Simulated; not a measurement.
# Tb4As4, a composed functional: a self-consistent calculation at fixed positions

Program: an electronic-structure code (development build), plane waves with its own PAW datasets. The cell is strained, with displaced atoms. It was generated, and needn't be a real material.

## Input

Lengths are in Å, energies in eV and positions fractional. Keys for the starting density, mixing and convergence are left out.

```yaml
crystal:
  lattice:
    - [-5.978075, 0.070884, -0.00271]
    - [0.00271, 0.006704, 5.939017]
    - [2.919508, 5.992543, 2.977567]
  atoms:
    - { symbol: Tb, position: [0.785531, 0.240958, 0.528489] }
    - { symbol: Tb, position: [0.250197, 0.776251, 0.493744] }
    - { symbol: Tb, position: [0.014718, 0.46259, 0.022603] }
    - { symbol: Tb, position: [0.480583, 0.985842, 0.982802] }
    - { symbol: As, position: [0.973662, 0.992714, 0.983421] }
    - { symbol: As, position: [0.469216, 0.49873, 0.943492] }
    - { symbol: As, position: [0.800606, 0.733564, 0.514478] }
    - { symbol: As, position: [0.260141, 0.250148, 0.486204] }
kpoints:
  mp_grid: { grid: [4, 4, 3], shift: [0.0, 0.0, 0.5] }
magnetization:
  spin_polarized: false
scf:
  occupations: { method: fermi_dirac, width: 0.012 }
hamiltonian:
  pseudopotentials: { kind: paw }
  xc:
    exchange: { pbe: { weight: 1.0, kappa: 1.155, mu: 0.1355 } }
    correlation: pbesol
basis:
  ecutwfc: 420
```

## Result

- Free energy: -58692.4066 eV per cell, -7336.5508 eV per atom (its zero depends on the PAW datasets)
- Energy extrapolated to zero smearing: -58692.3268 eV per cell
- Valence electrons: 136
- k-points at the start of the run: 26
- Spin: not polarised

Electrons near each atom are the smooth valence density's integral over a sphere (radii in Å: Tb 1.40, As 1.40). The spheres may overlap, only waves up to 11 Å⁻¹ are summed, and the values aren't ionic charges.

| Atom | Electrons |
|---|---|
| Tb 1 | 16.82 |
| Tb 2 | 16.89 |
| Tb 3 | 16.82 |
| Tb 4 | 16.79 |
| As 5 | 14.16 |
| As 6 | 14.10 |
| As 7 | 14.08 |
| As 8 | 14.18 |

Long-wave Fourier components of the smooth valence density, as its integral over the cell times exp(-iG·r), in electrons:

| h k l | d, Å | Re | Im |
|---|---|---|---|
| 0 0 1 | 6.023 | -0.81 | 7.92 |
| 1 0 0 | 5.405 | 6.93 | -4.80 |
| 0 1 1 | 5.332 | -0.57 | -1.14 |
| 0 1 0 | 5.322 | 2.48 | -2.04 |
| 1 0 -1 | 5.304 | -0.91 | 3.71 |
| 1 -1 -1 | 4.215 | 0.74 | 7.99 |
| 1 1 0 | 4.211 | -0.13 | -1.40 |
| 1 1 1 | 3.481 | -8.40 | 8.20 |
| 1 -1 0 | 3.478 | -7.08 | 3.33 |
| 1 -1 -2 | 3.429 | -8.93 | -10.9 |
| 1 1 -1 | 3.422 | -6.67 | -5.99 |
| 1 0 1 | 3.370 | -8.86 | -6.71 |
| 0 1 2 | 3.330 | 1.85 | 0.64 |
| 0 1 -1 | 3.323 | -0.91 | -1.75 |

This state isn't known to be the ground state.
